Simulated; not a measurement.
# PrCuN2, PBE +U: a self-consistent calculation at fixed positions

Program: an electronic-structure code (development build), plane waves with its own PAW datasets. The cell is a known structure type with other elements put in, at an estimated volume. It was generated, and needn't be a real material.

## Input

Lengths are in Å, energies in eV and positions fractional. Keys for the starting density, mixing and convergence are left out.

```yaml
crystal:
  lattice:
    - [3.432104, 0.0, 0.0]
    - [-1.716052, 2.972294, 0.0]
    - [0.0, -1.981525, 6.361507]
  atoms:
    - { symbol: Pr, position: [0.5, 0.0, 0.5], spin: 2, spin_axis: [1.0, 0.0, 0.0] }
    - { symbol: Cu, position: [0.0, 0.0, 0.0], spin: 1, spin_axis: [-0.5, 0.86602, 0.0] }
    - { symbol: "N", position: [0.119, 0.238, 0.357] }
    - { symbol: "N", position: [0.881, 0.762, 0.643] }
kpoints:
  mp_grid: { grid: [6, 6, 3], shift: [0.0, 0.5, 0.0] }
magnetization:
  noncollinear: true
  spin_orbit: false
scf:
  occupations: { method: cold, width: 0.0911 }
hamiltonian:
  pseudopotentials: { kind: paw }
  xc: pbe
  hubbard:
    projectors: all-electron-ortho-atomic
    sites:
      - { species: Cu, l: d, u_eff: 5.58 }
      - { species: Pr, l: f, u_eff: 3.22 }
basis:
  ecutwfc: 420
```

## Result

- Free energy: -14325.0218 eV per cell, -3581.2555 eV per atom (its zero depends on the PAW datasets)
- Energy extrapolated to zero smearing: -14325.0218 eV per cell
- Valence electrons: 42
- k-points at the start of the run: 54
- Spin: spinor wavefunctions, with every site's spin moment under 0.01 μB

Electrons near each atom are the smooth valence density's integral over a sphere (radii in Å: Pr 1.40, Cu 1.40, N 1.02). The spheres may overlap, only waves up to 11 Å⁻¹ are summed, and the values aren't ionic charges.

| Atom | Electrons |
|---|---|
| Pr 1 | 11.10 |
| Cu 2 | 18.04 |
| N 3 | 4.88 |
| N 4 | 4.88 |

Eigenvalues of the Hubbard occupation matrices (spin and orbital together):

- Pr 1 4f: 0.01 0.01 0.04 0.04 0.04 0.04 0.10 0.10 0.18 0.18 0.18 0.18 0.43 0.43
- Cu 2 3d: 0.95 0.95 0.99 0.99 0.99 0.99 1.00 1.00 1.00 1.00

Long-wave Fourier components of the smooth valence density, as its integral over the cell times exp(-iG·r), in electrons:

| h k l | d, Å | Re | Im |
|---|---|---|---|
| 0 0 1 | 6.362 | 1.43 | 0.00 |
| 0 0 2 | 3.181 | 19.4 | 0.00 |
| 0 1 -1 | 2.937 | 14.1 | 0.00 |
| 1 0 0 | 2.937 | 14.1 | 0.00 |
| 1 -1 0 | 2.937 | 14.1 | 0.00 |
| 0 1 0 | 2.838 | 19.8 | 0.00 |
| 1 0 -1 | 2.838 | 19.8 | 0.00 |
| 1 -1 1 | 2.838 | 19.8 | 0.00 |
| 0 1 -2 | 2.523 | 11.8 | 0.00 |
| 1 0 1 | 2.523 | 11.8 | 0.00 |
| 1 -1 -1 | 2.523 | 11.8 | 0.00 |
| 0 1 1 | 2.345 | 4.89 | 0.00 |
| 1 0 -2 | 2.345 | 4.89 | 0.00 |
| 1 -1 2 | 2.345 | 4.89 | 0.00 |

This state isn't known to be the ground state. An open f shell has many self-consistent states, and a run often ends in a higher one.
